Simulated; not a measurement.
# Sc8Pt4, a composed functional: a self-consistent calculation at fixed positions

Program: an electronic-structure code (development build), plane waves with its own PAW datasets. The cell is disordered. It was generated, and needn't be a real material.

## Input

Lengths are in Å, energies in eV and positions fractional. Keys for the starting density, mixing and convergence are left out.

```yaml
crystal:
  lattice:
    - [7.63806, 0.000524, 0.497286]
    - [1.44456, 5.195601, -1.231615]
    - [-0.178753, -0.313031, 6.824748]
  atoms:
    - { symbol: Sc, position: [0.756492, 0.030634, 0.777964] }
    - { symbol: Sc, position: [0.854693, 0.645734, 0.001916] }
    - { symbol: Sc, position: [0.279736, 0.482466, 0.447917] }
    - { symbol: Sc, position: [0.24578, 0.580467, 0.904177] }
    - { symbol: Sc, position: [0.991765, 0.279544, 0.591579] }
    - { symbol: Sc, position: [0.940189, 0.177793, 0.148111] }
    - { symbol: Sc, position: [0.398483, 0.032905, 0.635974] }
    - { symbol: Sc, position: [0.599942, 0.531173, 0.692911] }
    - { symbol: Pt, position: [0.231978, 0.900757, 0.290704] }
    - { symbol: Pt, position: [0.593631, 0.578142, 0.255558] }
    - { symbol: Pt, position: [0.938906, 0.762958, 0.396152] }
    - { symbol: Pt, position: [0.418961, 0.09245, 0.083552] }
kpoints:
  mp_grid: { grid: [3, 4, 3], shift: [0.0, 0.0, 0.5] }
magnetization:
  spin_polarized: false
scf:
  occupations: { method: methfessel_paxton, width: 0.2231 }
  lower_state_search: "off"
hamiltonian:
  pseudopotentials: { kind: paw }
  xc: { exchange: { pbe: 0.25, b88: 0.75 }, correlation: pbesol }
basis:
  ecutwfc: 420
```

## Result

- Free energy: -67423.6067 eV per cell, -5618.6339 eV per atom (its zero depends on the PAW datasets)
- Energy extrapolated to zero smearing: -67423.6099 eV per cell
- Valence electrons: 160
- k-points at the start of the run: 19
- Spin: not polarised

Electrons near each atom are the smooth valence density's integral over a sphere (radii in Å: Sc 1.40, Pt 1.40). The spheres may overlap, only waves up to 11 Å⁻¹ are summed, and the values aren't ionic charges.

| Atom | Electrons |
|---|---|
| Sc 1 | 9.63 |
| Sc 2 | 9.70 |
| Sc 3 | 9.64 |
| Sc 4 | 9.52 |
| Sc 5 | 9.65 |
| Sc 6 | 9.51 |
| Sc 7 | 9.58 |
| Sc 8 | 9.61 |
| Pt 9 | 17.17 |
| Pt 10 | 16.81 |
| Pt 11 | 16.95 |
| Pt 12 | 16.83 |

Long-wave Fourier components of the smooth valence density, as its integral over the cell times exp(-iG·r), in electrons:

| h k l | d, Å | Re | Im |
|---|---|---|---|
| 1 0 0 | 7.371 | -3.04 | -6.89 |
| 0 0 1 | 6.534 | -5.38 | -24.2 |
| 1 0 1 | 5.190 | -22.0 | 1.54 |
| 0 1 0 | 5.129 | 1.74 | 14.5 |
| 1 1 0 | 4.863 | -1.10 | -8.33 |
| 0 1 -1 | 4.763 | -11.0 | -3.16 |
| 1 0 -1 | 4.635 | 0.49 | 8.54 |
| 1 1 -1 | 4.341 | 5.53 | 8.83 |
| 1 -1 0 | 3.765 | 6.34 | -16.0 |
| 1 -1 1 | 3.729 | -33.9 | -12.3 |
| 2 0 0 | 3.685 | 2.03 | 20.9 |
| 1 1 1 | 3.572 | -21.7 | -6.67 |
| 0 1 1 | 3.562 | 20.2 | -9.89 |
| 2 1 0 | 3.463 | 7.02 | 12.8 |

This state isn't known to be the ground state.
